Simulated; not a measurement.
# YHg, a composed functional: a self-consistent calculation at fixed positions

Program: an electronic-structure code (development build), plane waves with its own PAW datasets. The cell is a crystal's, with a point defect. It was generated, and needn't be a real material.

## Input

Lengths are in Å, energies in eV and positions fractional. Keys for the starting density, mixing and convergence are left out.

```yaml
crystal:
  lattice:
    - [4.89119, 0.028894, -0.024288]
    - [-2.420572, 4.225769, 0.026923]
    - [-0.018001, 0.012648, 3.60174]
  atoms:
    - { symbol: "Y", position: [0.004401, 0.983541, 0.964952] }
    - { symbol: Hg, position: [0.339368, 0.682669, 0.544677] }
kpoints:
  mp_grid: { grid: [4, 4, 5], shift: [0.5, 0.5, 0.5] }
magnetization:
  spin_polarized: false
scf:
  occupations: { method: gaussian, width: 0.0587 }
  lower_state_search: "off"
hamiltonian:
  pseudopotentials: { kind: paw }
  xc: { exchange: { slater: 0.21, b88: 0.79 }, correlation: vwn5 }
basis:
  ecutwfc: 420
```

## Result

- Free energy: -17734.2108 eV per cell, -8867.1054 eV per atom (its zero depends on the PAW datasets)
- Energy extrapolated to zero smearing: -17734.2057 eV per cell
- Valence electrons: 31
- k-points at the start of the run: 40
- Spin: not polarised

Electrons near each atom are the smooth valence density's integral over a sphere (radii in Å: Y 1.40, Hg 1.40). The spheres may overlap, only waves up to 11 Å⁻¹ are summed, and the values aren't ionic charges.

| Atom | Electrons |
|---|---|
| Y 1 | 8.73 |
| Hg 2 | 18.61 |

Long-wave Fourier components of the smooth valence density, as its integral over the cell times exp(-iG·r), in electrons:

| h k l | d, Å | Re | Im |
|---|---|---|---|
| 1 0 0 | 4.258 | -1.19 | -13.4 |
| 0 1 0 | 4.240 | 0.68 | 15.0 |
| 1 -1 0 | 4.215 | -1.60 | 12.0 |
| 0 0 1 | 3.602 | -7.85 | 5.33 |
| 1 0 -1 | 2.757 | 7.71 | 9.92 |
| 1 -1 -1 | 2.755 | 13.2 | -9.01 |
| 0 1 1 | 2.755 | 6.05 | -9.92 |
| 1 0 1 | 2.743 | 13.2 | 8.50 |
| 0 1 -1 | 2.735 | 12.1 | -9.26 |
| 1 -1 1 | 2.722 | 8.01 | -10.4 |
| 1 1 0 | 2.460 | 14.3 | -1.09 |
| 2 -1 0 | 2.445 | 14.2 | -0.40 |
| 1 -2 0 | 2.435 | 14.0 | 0.68 |
| 2 0 0 | 2.129 | -0.41 | 7.39 |

This state isn't known to be the ground state.
